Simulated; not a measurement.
# K4H4O4, PBE: a self-consistent calculation at fixed positions

Program: an electronic-structure code (development build), plane waves with its own PAW datasets. The cell matches entry 1538672 of the Crystallography Open Database, at 1.027 times its volume per atom.

## Input

Lengths are in Å, energies in eV and positions fractional. Keys for the starting density, mixing and convergence are left out.

```yaml
crystal:
  lattice:
    - [5.956335, 0.0, 0.0]
    - [0.0, 3.977617, 0.0]
    - [-2.710894, 0.0, 7.304982]
  atoms:
    - { symbol: K, position: [0.764, 0.257, 0.059] }
    - { symbol: K, position: [0.736, 0.757, 0.441] }
    - { symbol: K, position: [0.236, 0.743, 0.941] }
    - { symbol: K, position: [0.264, 0.243, 0.559] }
    - { symbol: H, position: [0.306, 0.139, 0.237] }
    - { symbol: H, position: [0.194, 0.639, 0.263] }
    - { symbol: H, position: [0.694, 0.861, 0.763] }
    - { symbol: H, position: [0.806, 0.361, 0.737] }
    - { symbol: O, position: [0.445, 0.264, 0.211] }
    - { symbol: O, position: [0.055, 0.764, 0.289] }
    - { symbol: O, position: [0.555, 0.736, 0.789] }
    - { symbol: O, position: [0.945, 0.236, 0.711] }
kpoints:
  mp_grid: { grid: [3, 5, 3], shift: [0.0, 0.0, 0.5] }
magnetization:
  spin_polarized: false
scf:
  occupations: { method: fermi_dirac }
  lower_state_search: "off"
hamiltonian:
  pseudopotentials: { kind: paw }
  xc: pbe
basis:
  ecutwfc: 420
```

## Result

- Free energy: -8489.9329 eV per cell, -707.4944 eV per atom (its zero depends on the PAW datasets)
- Energy extrapolated to zero smearing: -8489.9329 eV per cell
- Valence electrons: 64
- k-points at the start of the run: 15
- Spin: not polarised

Electrons near each atom are the smooth valence density's integral over a sphere (radii in Å: K 1.40, H 0.66, O 0.95). The spheres may overlap, only waves up to 11 Å⁻¹ are summed, and the values aren't ionic charges.

| Atom | Electrons |
|---|---|
| K 1 | 7.88 |
| K 2 | 7.88 |
| K 3 | 7.88 |
| K 4 | 7.88 |
| H 5 | 0.90 |
| H 6 | 0.90 |
| H 7 | 0.90 |
| H 8 | 0.90 |
| O 9 | 5.72 |
| O 10 | 5.72 |
| O 11 | 5.72 |
| O 12 | 5.72 |

Long-wave Fourier components of the smooth valence density, as its integral over the cell times exp(-iG·r), in electrons:

| h k l | d, Å | Re | Im |
|---|---|---|---|
| 1 0 -1 | 5.443 | -2.95 | 0.00 |
| 1 0 1 | 3.839 | -3.32 | 0.00 |
| 0 0 2 | 3.652 | -3.02 | 0.00 |
| 0 1 1 | 3.493 | -1.20 | 0.00 |
| 0 1 -1 | 3.493 | -1.20 | 0.00 |
| 1 1 0 | 3.240 | 0.96 | 0.00 |
| 1 -1 0 | 3.240 | 0.96 | 0.00 |
| 1 1 -1 | 3.212 | 0.84 | 0.00 |
| 1 -1 -1 | 3.212 | -0.84 | 0.00 |
| 2 0 0 | 2.792 | -6.67 | 0.00 |
| 1 1 1 | 2.762 | 31.4 | 0.00 |
| 1 -1 1 | 2.762 | -31.4 | 0.00 |
| 2 0 -2 | 2.722 | -31.4 | 0.00 |
| 1 1 -2 | 2.711 | -0.40 | 0.00 |

This state isn't known to be the ground state.
